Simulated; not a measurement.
# Sr2InHgO6, revPBE: a self-consistent calculation at fixed positions

Program: an electronic-structure code (development build), plane waves with its own PAW datasets. The cell is a known structure type with other elements put in, then strained and with its atoms displaced. It was generated, and needn't be a real material.

## Input

Lengths are in Å, energies in eV and positions fractional. Keys for the starting density, mixing and convergence are left out.

```yaml
crystal:
  lattice:
    - [-0.000901, 5.765275, -0.099971]
    - [5.874208, -0.000901, -0.047311]
    - [2.970193, 2.95306, -4.171299]
  atoms:
    - { symbol: Sr, position: [0.760262, 0.243926, 0.492418] }
    - { symbol: Sr, position: [0.239011, 0.747479, 0.52452] }
    - { symbol: In, position: [0.009156, 0.991108, 0.005336] }
    - { symbol: Hg, position: [0.50266, 0.493664, 0.020341] }
    - { symbol: O, position: [0.266073, 0.268498, 0.47522] }
    - { symbol: O, position: [0.741582, 0.739748, 0.543753] }
    - { symbol: O, position: [0.265083, 0.211195, 0.028967] }
    - { symbol: O, position: [0.224073, 0.733277, 0.983868] }
    - { symbol: O, position: [0.704075, 0.76797, 0.019185] }
    - { symbol: O, position: [0.757385, 0.26839, 0.006702] }
kpoints:
  mp_grid: { grid: [4, 4, 5], shift: [0.5, 0.5, 0.5] }
magnetization:
  spin_polarized: false
scf:
  occupations: { method: gaussian, width: 0.0132 }
  lower_state_search: "off"
hamiltonian:
  pseudopotentials: { kind: paw }
  xc: revpbe
basis:
  ecutwfc: 420
```

## Result

- Free energy: -29935.3616 eV per cell, -2993.5362 eV per atom (its zero depends on the PAW datasets)
- Energy extrapolated to zero smearing: -29935.3613 eV per cell
- Valence electrons: 89
- k-points at the start of the run: 40
- Spin: not polarised

Electrons near each atom are the smooth valence density's integral over a sphere (radii in Å: Sr 1.40, In 1.40, Hg 1.40, O 0.95). The spheres may overlap, only waves up to 11 Å⁻¹ are summed, and the values aren't ionic charges.

| Atom | Electrons |
|---|---|
| Sr 1 | 7.98 |
| Sr 2 | 8.00 |
| In 3 | 11.85 |
| Hg 4 | 19.51 |
| O 5 | 5.75 |
| O 6 | 5.68 |
| O 7 | 5.64 |
| O 8 | 5.68 |
| O 9 | 5.67 |
| O 10 | 5.66 |

Long-wave Fourier components of the smooth valence density, as its integral over the cell times exp(-iG·r), in electrons:

| h k l | d, Å | Re | Im |
|---|---|---|---|
| 0 1 1 | 4.810 | -9.30 | 1.58 |
| 1 0 1 | 4.792 | -7.46 | 1.76 |
| 0 1 0 | 4.737 | -6.11 | 0.11 |
| 1 0 0 | 4.638 | -6.84 | -0.44 |
| 1 -1 0 | 4.115 | 21.5 | -1.92 |
| 1 1 1 | 4.112 | 21.6 | -2.02 |
| 0 0 1 | 4.095 | 22.3 | -2.21 |
| 1 1 2 | 2.956 | 19.1 | -0.32 |
| 0 2 1 | 2.937 | 20.2 | -0.98 |
| 1 -1 1 | 2.922 | 18.6 | -5.29 |
| 1 -1 -1 | 2.884 | 18.4 | 1.20 |
| 2 0 1 | 2.881 | 20.0 | -5.94 |
| 1 1 0 | 2.851 | 18.8 | -0.02 |
| 1 2 2 | 2.514 | -8.44 | 1.84 |

This state isn't known to be the ground state.
